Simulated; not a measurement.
# La2O6C2H4, RPBE: a self-consistent calculation at fixed positions

Program: an electronic-structure code (development build), plane waves with its own PAW datasets. The cell is a known structure type with other elements put in, then strained and with its atoms displaced. It was generated, and needn't be a real material.

## Input

Lengths are in Å, energies in eV and positions fractional. Keys for the starting density, mixing and convergence are left out.

```yaml
crystal:
  lattice:
    - [3.581854, -0.000368, 0.094839]
    - [-0.000671, 6.538689, 0.10621]
    - [-1.423549, 0.127016, 8.141053]
  atoms:
    - { symbol: La, position: [0.508913, 0.505023, 0.495147] }
    - { symbol: La, position: [0.51308, 0.997865, 0.501678] }
    - { symbol: O, position: [0.135645, 0.751149, 0.443384] }
    - { symbol: O, position: [0.901966, 0.248169, 0.56571] }
    - { symbol: O, position: [0.436404, 0.43369, 0.221058] }
    - { symbol: O, position: [0.570233, 0.924849, 0.775909] }
    - { symbol: O, position: [0.574705, 0.554412, 0.777991] }
    - { symbol: O, position: [0.420207, 0.059017, 0.222201] }
    - { symbol: C, position: [0.404565, 0.26286, 0.139417] }
    - { symbol: C, position: [0.579363, 0.754226, 0.849033] }
    - { symbol: H, position: [0.391029, 0.261794, 0.003175] }
    - { symbol: H, position: [0.583601, 0.749309, 0.00202] }
    - { symbol: H, position: [0.041742, 0.756839, 0.308661] }
    - { symbol: H, position: [0.949918, 0.257028, 0.683176] }
kpoints:
  mp_grid: { grid: [5, 3, 3], shift: [0.0, 0.0, 0.0] }
magnetization:
  spin_polarized: false
scf:
  occupations: { method: fermi_dirac }
  lower_state_search: "off"
hamiltonian:
  pseudopotentials: { kind: paw }
  xc: rpbe
basis:
  ecutwfc: 420
```

## Result

- Free energy: -16502.7205 eV per cell, -1178.7657 eV per atom (its zero depends on the PAW datasets)
- Energy extrapolated to zero smearing: -16502.6539 eV per cell
- Valence electrons: 70
- k-points at the start of the run: 23
- Spin: not polarised

Electrons near each atom are the smooth valence density's integral over a sphere (radii in Å: La 1.40, O 0.95, C 1.06, H 0.66). The spheres may overlap, only waves up to 11 Å⁻¹ are summed, and the values aren't ionic charges.

| Atom | Electrons |
|---|---|
| La 1 | 8.69 |
| La 2 | 8.69 |
| O 3 | 5.91 |
| O 4 | 5.99 |
| O 5 | 5.89 |
| O 6 | 6.00 |
| O 7 | 5.73 |
| O 8 | 5.71 |
| C 9 | 4.65 |
| C 10 | 4.85 |
| H 11 | 0.83 |
| H 12 | 0.70 |
| H 13 | 0.73 |
| H 14 | 1.06 |

Long-wave Fourier components of the smooth valence density, as its integral over the cell times exp(-iG·r), in electrons:

| h k l | d, Å | Re | Im |
|---|---|---|---|
| 0 0 1 | 8.173 | -19.7 | 0.21 |
| 0 1 0 | 6.536 | -0.36 | 0.49 |
| 0 1 1 | 5.186 | -8.40 | -0.57 |
| 0 1 -1 | 5.027 | 7.48 | -0.62 |
| 0 0 2 | 4.086 | -0.07 | -0.61 |
| 1 0 0 | 3.545 | -25.3 | -0.34 |
| 0 1 2 | 3.515 | -14.9 | -0.25 |
| 1 0 -1 | 3.441 | 9.55 | -0.61 |
| 0 1 -2 | 3.417 | 14.9 | 0.48 |
| 0 2 0 | 3.268 | 6.21 | 1.56 |
| 1 1 0 | 3.122 | 0.74 | -1.62 |
| 1 -1 0 | 3.110 | 0.21 | 0.86 |
| 1 0 1 | 3.091 | -16.3 | 0.25 |
| 0 2 1 | 3.068 | -1.59 | 0.08 |

This state isn't known to be the ground state.
